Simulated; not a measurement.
# Ta2O6Cd2, a composed functional: a self-consistent calculation at fixed positions

Program: an electronic-structure code (development build), plane waves with its own PAW datasets. The cell is a known structure type with other elements put in, at an estimated volume, with no exact symmetry. It was generated, and needn't be a real material.

## Input

Lengths are in Å, energies in eV and positions fractional. Keys for the starting density, mixing and convergence are left out.

```yaml
crystal:
  lattice:
    - [5.40297525, -0.11428984, 0.1002579]
    - [-2.800466, 4.87615305, -0.02248477]
    - [0.1489027, -3.18626876, 4.61016846]
  atoms:
    - { symbol: Ta, position: [0.004522, 0.998475, 0.989758] }
    - { symbol: Ta, position: [0.499189, 0.997545, 0.496435] }
    - { symbol: O, position: [0.812641, 0.512291, 0.758227] }
    - { symbol: O, position: [0.240061, 0.052209, 0.744905] }
    - { symbol: O, position: [0.702399, 0.944633, 0.754872] }
    - { symbol: O, position: [0.744004, 0.943035, 0.249775] }
    - { symbol: O, position: [0.206108, 0.512471, 0.251195] }
    - { symbol: O, position: [0.308454, 0.058321, 0.2596] }
    - { symbol: Cd, position: [0.253757, 0.500631, 0.745163] }
    - { symbol: Cd, position: [0.743732, 0.493422, 0.241485] }
kpoints:
  mp_grid: { grid: [4, 5, 4], shift: [0.0, 0.5, 0.5] }
magnetization:
  spin_polarized: false
scf:
  occupations: { method: fermi_dirac }
  lower_state_search: "off"
hamiltonian:
  pseudopotentials: { kind: paw }
  xc:
    exchange: { pbe: { weight: 1.0, kappa: 0.878, mu: 0.2479 } }
    correlation: pbe
basis:
  ecutwfc: 420
```

## Result

- Free energy: -39929.8449 eV per cell, -3992.9845 eV per atom (its zero depends on the PAW datasets)
- Energy extrapolated to zero smearing: -39929.7842 eV per cell
- Valence electrons: 102
- k-points at the start of the run: 40
- Spin: not polarised

Electrons near each atom are the smooth valence density's integral over a sphere (radii in Å: Ta 1.40, O 0.95, Cd 1.40). The spheres may overlap, only waves up to 11 Å⁻¹ are summed, and the values aren't ionic charges.

| Atom | Electrons |
|---|---|
| Ta 1 | 12.08 |
| Ta 2 | 12.05 |
| O 3 | 5.77 |
| O 4 | 5.89 |
| O 5 | 5.77 |
| O 6 | 5.84 |
| O 7 | 5.77 |
| O 8 | 5.75 |
| Cd 9 | 18.57 |
| Cd 10 | 18.57 |

Long-wave Fourier components of the smooth valence density, as its integral over the cell times exp(-iG·r), in electrons:

| h k l | d, Å | Re | Im |
|---|---|---|---|
| 0 0 1 | 4.626 | 0.28 | 0.37 |
| 0 1 -1 | 4.532 | -0.05 | -0.28 |
| 1 -1 0 | 4.495 | 0.74 | -0.19 |
| 1 0 0 | 4.439 | -0.89 | -0.37 |
| 1 -1 1 | 3.994 | -5.59 | 0.47 |
| 0 1 0 | 3.980 | -5.48 | 0.50 |
| 1 0 -1 | 3.784 | -5.43 | -0.37 |
| 1 0 1 | 2.827 | 30.3 | 3.65 |
| 1 -2 1 | 2.812 | 28.1 | 0.59 |
| 0 1 -2 | 2.798 | 29.9 | -3.27 |
| 1 -1 -1 | 2.776 | 29.5 | -2.54 |
| 1 1 -1 | 2.710 | 27.1 | -0.38 |
| 2 -1 0 | 2.698 | 27.1 | -0.93 |
| 1 -1 2 | 2.430 | -0.78 | -0.09 |

This state isn't known to be the ground state.
